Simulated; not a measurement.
# GeO2F2, BLYP: a self-consistent calculation at fixed positions

Program: an electronic-structure code (development build), plane waves with its own PAW datasets. The system is an isolated atom, molecule or cluster in a periodic box.

## Input

Lengths are in Å, energies in eV and positions fractional. Keys for the starting density, mixing and convergence are left out.

```yaml
crystal:
  lattice:
    - [13.887856, 0.0, 0.0]
    - [0.0, 13.659718, 0.0]
    - [0.0, 0.0, 13.779174]
  atoms:
    - { symbol: Ge, position: [0.49268534, 0.473876567, 0.470549683] }
    - { symbol: O, position: [0.405950474, 0.412730456, 0.409152379] }
    - { symbol: O, position: [0.494896041, 0.587269544, 0.43603491] }
    - { symbol: F, position: [0.594049526, 0.414765262, 0.450419153] }
    - { symbol: F, position: [0.466853925, 0.460888324, 0.590847621] }
kpoints:
  mp_grid: { grid: [1, 1, 1], shift: [0.0, 0.0, 0.0] }
magnetization:
  spin_polarized: false
scf:
  occupations: { method: fermi_dirac, width: 0.0236 }
  lower_state_search: "off"
hamiltonian:
  pseudopotentials: { kind: paw }
  xc: blyp
basis:
  ecutwfc: 420
```

## Result

- Free energy: -7058.3730 eV per cell, -1411.6746 eV per atom (its zero depends on the PAW datasets)
- Energy extrapolated to zero smearing: -7058.3417 eV per cell
- Valence electrons: 40
- k-points at the start of the run: 1
- Spin: not polarised

Electrons near each atom are the smooth valence density's integral over a sphere (radii in Å: Ge 1.40, O 0.95, F 0.96). The spheres may overlap, only waves up to 11 Å⁻¹ are summed, and the values aren't ionic charges.

| Atom | Electrons |
|---|---|
| Ge 1 | 16.16 |
| O 2 | 5.44 |
| O 3 | 5.54 |
| F 4 | 6.78 |
| F 5 | 6.73 |

Long-wave Fourier components of the smooth valence density, as its integral over the cell times exp(-iG·r), in electrons:

| h k l | d, Å | Re | Im |
|---|---|---|---|
| 1 0 0 | 13.888 | -36.9 | -1.69 |
| 0 0 1 | 13.779 | -36.1 | -6.37 |
| 0 1 0 | 13.660 | -36.1 | -7.46 |
| 1 0 1 | 9.781 | 33.4 | 6.46 |
| 1 0 -1 | 9.781 | 33.4 | -4.37 |
| 1 1 0 | 9.739 | 33.4 | 7.79 |
| 1 -1 0 | 9.739 | 33.5 | -4.53 |
| 0 1 1 | 9.701 | 31.7 | 11.8 |
| 0 1 -1 | 9.701 | 33.7 | 1.41 |
| 1 1 1 | 7.953 | -30.1 | -10.8 |
| 1 1 -1 | 7.953 | -30.9 | -2.23 |
| 1 -1 1 | 7.953 | -30.8 | -0.11 |
| 1 -1 -1 | 7.953 | -29.5 | 8.93 |
| 2 0 0 | 6.944 | 28.9 | 3.28 |

This state isn't known to be the ground state.
